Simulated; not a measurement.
# I2Ag2, PBE0: a self-consistent calculation at fixed positions

Program: an electronic-structure code (development build), plane waves with its own PAW datasets. The cell is a known structure type with other elements put in, at an estimated volume. It was generated, and needn't be a real material.

## Input

Lengths are in Å, energies in eV and positions fractional. Keys for the starting density, mixing and convergence are left out.

```yaml
crystal:
  lattice:
    - [4.523145, 0.0, 0.0]
    - [-2.261572, 3.917159, 0.0]
    - [0.0, 0.0, 7.440625]
  atoms:
    - { symbol: I, position: [0.3333, 0.6667, 0.0] }
    - { symbol: I, position: [0.6666, 0.3333, 0.5] }
    - { symbol: Ag, position: [0.3333, 0.6667, 0.375] }
    - { symbol: Ag, position: [0.6666, 0.3333, 0.875] }
kpoints:
  mp_grid: { grid: [3, 3, 2], shift: [0, 0, 0] }
magnetization:
  spin_polarized: false
scf:
  occupations: { method: fermi_dirac }
hamiltonian:
  pseudopotentials: { kind: paw }
  xc: pbe0
basis:
  ecutwfc: 420
```

## Result

The hybrid ran on the mesh above. Its free energy and density were then corrected to a 5×5×3 mesh, by adding the change that a PBE run showed between the two meshes.

- Free energy: -30221.2316 eV per cell, -7555.3079 eV per atom (its zero depends on the PAW datasets)
- Valence electrons: 72
- k-points at the start of the run: 8
- Spin: not polarised

Electrons near each atom are the smooth valence density's integral over a sphere (radii in Å: I 1.40, Ag 1.40). The spheres may overlap, only waves up to 11 Å⁻¹ are summed, and the values aren't ionic charges.

| Atom | Electrons |
|---|---|
| I 1 | 15.17 |
| I 2 | 15.17 |
| Ag 3 | 18.06 |
| Ag 4 | 18.06 |

Long-wave Fourier components of the smooth valence density, as its integral over the cell times exp(-iG·r), in electrons:

| h k l | d, Å | Re | Im |
|---|---|---|---|
| 0 1 0 | 3.917 | -27.0 | 0.00 |
| 1 0 0 | 3.917 | -27.0 | -0.01 |
| 1 -1 0 | 3.917 | -27.0 | -0.01 |
| 0 0 2 | 3.720 | 23.7 | 28.8 |
| 0 1 1 | 3.466 | 17.0 | 2.60 |
| 0 1 -1 | 3.466 | -17.0 | 2.60 |
| 1 0 1 | 3.466 | -17.0 | -2.60 |
| 1 0 -1 | 3.466 | 17.0 | -2.59 |
| 1 -1 1 | 3.466 | 17.0 | 2.60 |
| 1 -1 -1 | 3.466 | -17.0 | 2.59 |
| 0 1 2 | 2.698 | -9.15 | -11.7 |
| 0 1 -2 | 2.698 | -9.15 | 11.7 |
| 1 0 2 | 2.698 | -9.15 | -11.7 |
| 1 0 -2 | 2.698 | -9.15 | 11.7 |

This state isn't known to be the ground state.
